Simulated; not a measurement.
# PrCo2Si2, PBE +U: a self-consistent calculation at fixed positions

Program: an electronic-structure code (development build), plane waves with its own PAW datasets. The cell is a known structure type with other elements put in, at an estimated volume. It was generated, and needn't be a real material.

## Input

Lengths are in Å, energies in eV and positions fractional. Keys for the starting density, mixing and convergence are left out.

```yaml
crystal:
  lattice:
    - [0.0, 3.87095691, 0.0]
    - [3.87095691, 0.0, 0.0]
    - [1.93547895, 1.93547895, -5.35221562]
  atoms:
    - { symbol: Pr, position: [0.0, 0.0, 0.0] }
    - { symbol: Co, position: [0.75, 0.25, 0.5] }
    - { symbol: Co, position: [0.25, 0.75, 0.5] }
    - { symbol: Si, position: [0.375, 0.375, 0.25] }
    - { symbol: Si, position: [0.625, 0.625, 0.75] }
kpoints:
  mp_grid: { grid: [5, 5, 4], shift: [0.5, 0.5, 0.5] }
magnetization:
  spin_polarized: true
scf:
  occupations: { method: fermi_dirac }
hamiltonian:
  pseudopotentials: { kind: paw }
  xc: pbe
  hubbard:
    projectors: all-electron-ortho-atomic
    sites:
      - { species: Co, l: d, u_eff: 2.94 }
      - { species: Pr, l: f, u_eff: 4.17 }
basis:
  ecutwfc: 420
```

## Result

- Free energy: -18457.0408 eV per cell, -3691.4082 eV per atom (its zero depends on the PAW datasets)
- Energy extrapolated to zero smearing: -18457.0043 eV per cell
- Valence electrons: 55
- k-points at the start of the run: 50 (the crystal's symmetry wasn't imposed)
- Spin: collinear
- Total spin moment of the cell: about 2.0 μB

Electrons near each atom are the smooth valence density's integral over a sphere (radii in Å: Pr 1.40, Co 1.39, Si 1.40). The spheres may overlap, only waves up to 11 Å⁻¹ are summed, and the values aren't ionic charges. The spin moments are the program's own, from other spheres that don't overlap.

| Atom | Electrons | Spin moment, μB |
|---|---|---|
| Pr 1 | 10.43 | 1.98 |
| Co 2 | 16.92 | 1.41 |
| Co 3 | 16.92 | -1.43 |
| Si 4 | 3.66 | 0.00 |
| Si 5 | 3.66 | 0.00 |

Long-wave Fourier components of the smooth valence density, as its integral over the cell times exp(-iG·r), in electrons:

| h k l | d, Å | Re | Im |
|---|---|---|---|
| 0 0 1 | 5.352 | -21.0 | 0.00 |
| 0 1 1 | 3.640 | 4.72 | 0.00 |
| 1 0 1 | 3.640 | 4.72 | 0.00 |
| 0 1 0 | 3.640 | 4.73 | 0.00 |
| 1 0 0 | 3.640 | 4.73 | 0.00 |
| 1 -1 0 | 2.737 | -17.6 | 0.00 |
| 1 1 1 | 2.737 | -17.6 | 0.00 |
| 0 0 2 | 2.676 | 26.7 | 0.00 |
| 0 1 2 | 2.624 | 5.45 | 0.00 |
| 1 0 2 | 2.624 | 5.45 | 0.00 |
| 0 1 -1 | 2.624 | 5.46 | 0.00 |
| 1 0 -1 | 2.624 | 5.46 | 0.00 |
| 1 1 2 | 2.437 | 26.1 | 0.00 |
| 1 -1 1 | 2.437 | 26.1 | 0.00 |

This state isn't known to be the ground state. An open f shell has many self-consistent states, and a run often ends in a higher one.
